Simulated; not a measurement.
# S12Si6, a composed functional: a self-consistent calculation at fixed positions

Program: an electronic-structure code (development build), plane waves with its own PAW datasets. The cell is a slab in vacuum. It was generated, and needn't be a real material.

## Input

Lengths are in Å, energies in eV and positions fractional. Keys for the starting density, mixing and convergence are left out.

```yaml
crystal:
  lattice:
    - [6.296434, 0.0, 0.0]
    - [1.051145, -5.752962, 0.0]
    - [0.0, 0.0, 27.57481723]
  atoms:
    - { symbol: S, position: [0.195067, 0.042028, 0.30825227] }
    - { symbol: S, position: [0.754323, 0.480835, 0.45336701] }
    - { symbol: S, position: [0.25467, 0.994933, 0.60225871] }
    - { symbol: S, position: [0.283284, 0.449996, 0.39430853] }
    - { symbol: S, position: [0.780344, 0.958429, 0.54721282] }
    - { symbol: S, position: [0.294461, 0.487004, 0.69174773] }
    - { symbol: S, position: [0.74116, 0.446639, 0.33395334] }
    - { symbol: S, position: [0.3192, 0.949943, 0.47036758] }
    - { symbol: S, position: [0.787714, 0.441993, 0.61715019] }
    - { symbol: S, position: [0.769864, 0.995418, 0.38762473] }
    - { symbol: S, position: [0.274662, 0.509888, 0.53659574] }
    - { symbol: S, position: [0.741043, 0.003381, 0.66736032] }
    - { symbol: Si, position: [0.883548, 0.126225, 0.32110473] }
    - { symbol: Si, position: [0.344147, 0.624141, 0.46429518] }
    - { symbol: Si, position: [0.893492, 0.078563, 0.60642761] }
    - { symbol: Si, position: [0.633392, 0.360804, 0.39859525] }
    - { symbol: Si, position: [0.102445, 0.882438, 0.53940248] }
    - { symbol: Si, position: [0.654123, 0.335999, 0.67994635] }
kpoints:
  mp_grid: { grid: [3, 3, 1], shift: [0.5, 0.5, 0.0] }
magnetization:
  spin_polarized: false
scf:
  occupations: { method: fermi_dirac }
  lower_state_search: "off"
hamiltonian:
  pseudopotentials: { kind: paw }
  xc: { exchange: { rpw86: 0.38, slater: 0.62 }, correlation: pbesol }
efield:
  axis: 3
  dipole_correction: true
  amplitude: 0.225
basis:
  ecutwfc: 420
```

## Result

- Free energy: -14257.8649 eV per cell, -792.1036 eV per atom (its zero depends on the PAW datasets)
- Energy extrapolated to zero smearing: -14257.8422 eV per cell
- Valence electrons: 96
- k-points at the start of the run: 5
- Spin: not polarised

Electrons near each atom are the smooth valence density's integral over a sphere (radii in Å: S 1.32, Si 1.40). The spheres may overlap, only waves up to 11 Å⁻¹ are summed, and the values aren't ionic charges.

| Atom | Electrons |
|---|---|
| S 1 | 5.31 |
| S 2 | 5.51 |
| S 3 | 5.33 |
| S 4 | 5.32 |
| S 5 | 5.65 |
| S 6 | 5.02 |
| S 7 | 5.72 |
| S 8 | 5.51 |
| S 9 | 5.51 |
| S 10 | 5.42 |
| S 11 | 5.34 |
| S 12 | 5.69 |
| Si 13 | 4.19 |
| Si 14 | 4.04 |
| Si 15 | 4.55 |
| Si 16 | 4.68 |
| Si 17 | 4.01 |
| Si 18 | 3.87 |

Long-wave Fourier components of the smooth valence density, as its integral over the cell times exp(-iG·r), in electrons:

| h k l | d, Å | Re | Im |
|---|---|---|---|
| 0 0 1 | 27.575 | -68.7 | 0.41 |
| 0 0 2 | 13.787 | 14.1 | -0.48 |
| 0 0 3 | 9.192 | 19.4 | 0.27 |
| 0 0 4 | 6.894 | -15.0 | -0.12 |
| 1 0 0 | 6.194 | 0.11 | 4.31 |
| 1 0 1 | 6.043 | 0.49 | -3.61 |
| 1 0 -1 | 6.043 | 0.36 | -0.56 |
| 0 1 0 | 5.753 | 1.33 | -7.65 |
| 1 0 2 | 5.650 | -2.17 | -6.97 |
| 1 0 -2 | 5.650 | -0.83 | -1.38 |
| 0 1 1 | 5.632 | -3.17 | 2.18 |
| 0 1 -1 | 5.632 | 1.37 | 2.18 |
| 0 0 5 | 5.515 | -2.54 | 0.22 |
| 0 1 2 | 5.309 | 2.57 | 2.50 |

This state isn't known to be the ground state.
